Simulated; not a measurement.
# Si2Os2Ho, PBE: a self-consistent calculation at fixed positions

Program: an electronic-structure code (development build), plane waves with its own PAW datasets. The cell is strained, with displaced atoms. It was generated, and needn't be a real material.

## Input

Lengths are in Å, energies in eV and positions fractional. Keys for the starting density, mixing and convergence are left out.

```yaml
crystal:
  lattice:
    - [0.029459, 4.165995, 0.044934]
    - [4.036536, 0.029459, -0.037073]
    - [2.076441, 2.045071, -4.823925]
  atoms:
    - { symbol: Si, position: [0.482649, 0.441055, 0.200114] }
    - { symbol: Si, position: [0.611837, 0.601029, 0.812755] }
    - { symbol: Os, position: [0.791482, 0.24146, 0.498499] }
    - { symbol: Os, position: [0.268059, 0.775346, 0.507045] }
    - { symbol: Ho, position: [0.02613, 0.062443, 0.022363] }
kpoints:
  mp_grid: { grid: [5, 5, 4], shift: [0.0, 0.5, 0.5] }
magnetization:
  spin_polarized: true
scf:
  occupations: { method: fermi_dirac }
hamiltonian:
  pseudopotentials: { kind: paw }
  xc: pbe
basis:
  ecutwfc: 420
```

## Result

- Free energy: -35360.3729 eV per cell, -7072.0746 eV per atom (its zero depends on the PAW datasets)
- Energy extrapolated to zero smearing: -35360.2740 eV per cell
- Valence electrons: 61
- k-points at the start of the run: 50
- Spin: collinear
- Total spin moment of the cell: about 3.8 μB

Electrons near each atom are the smooth valence density's integral over a sphere (radii in Å: Si 1.40, Os 1.40, Ho 1.40). The spheres may overlap, only waves up to 11 Å⁻¹ are summed, and the values aren't ionic charges. The spin moments are the program's own, from other spheres that don't overlap.

| Atom | Electrons | Spin moment, μB |
|---|---|---|
| Si 1 | 4.33 | 0.00 |
| Si 2 | 4.24 | 0.00 |
| Os 3 | 14.98 | 0.04 |
| Os 4 | 14.93 | 0.05 |
| Ho 5 | 19.00 | 3.68 |

Long-wave Fourier components of the smooth valence density, as its integral over the cell times exp(-iG·r), in electrons:

| h k l | d, Å | Re | Im |
|---|---|---|---|
| 0 0 1 | 4.826 | -6.65 | -2.06 |
| 1 0 0 | 3.855 | 13.7 | -1.83 |
| 1 0 1 | 3.794 | 11.4 | -3.61 |
| 0 1 1 | 3.748 | 7.65 | -7.20 |
| 0 1 0 | 3.699 | 13.4 | -5.61 |
| 1 1 1 | 2.920 | -5.16 | -4.98 |
| 1 -1 0 | 2.877 | -2.25 | 4.95 |
| 1 0 -1 | 2.574 | 10.4 | -0.02 |
| 0 1 2 | 2.539 | 12.0 | -7.66 |
| 1 0 2 | 2.520 | 11.3 | -5.29 |
| 1 -1 -1 | 2.503 | 25.6 | 2.46 |
| 1 1 0 | 2.500 | 24.7 | -9.93 |
| 1 1 2 | 2.496 | 21.9 | -12.6 |
| 0 1 -1 | 2.494 | 10.2 | -2.87 |

This state isn't known to be the ground state. An open f shell has many self-consistent states, and a run often ends in a higher one.
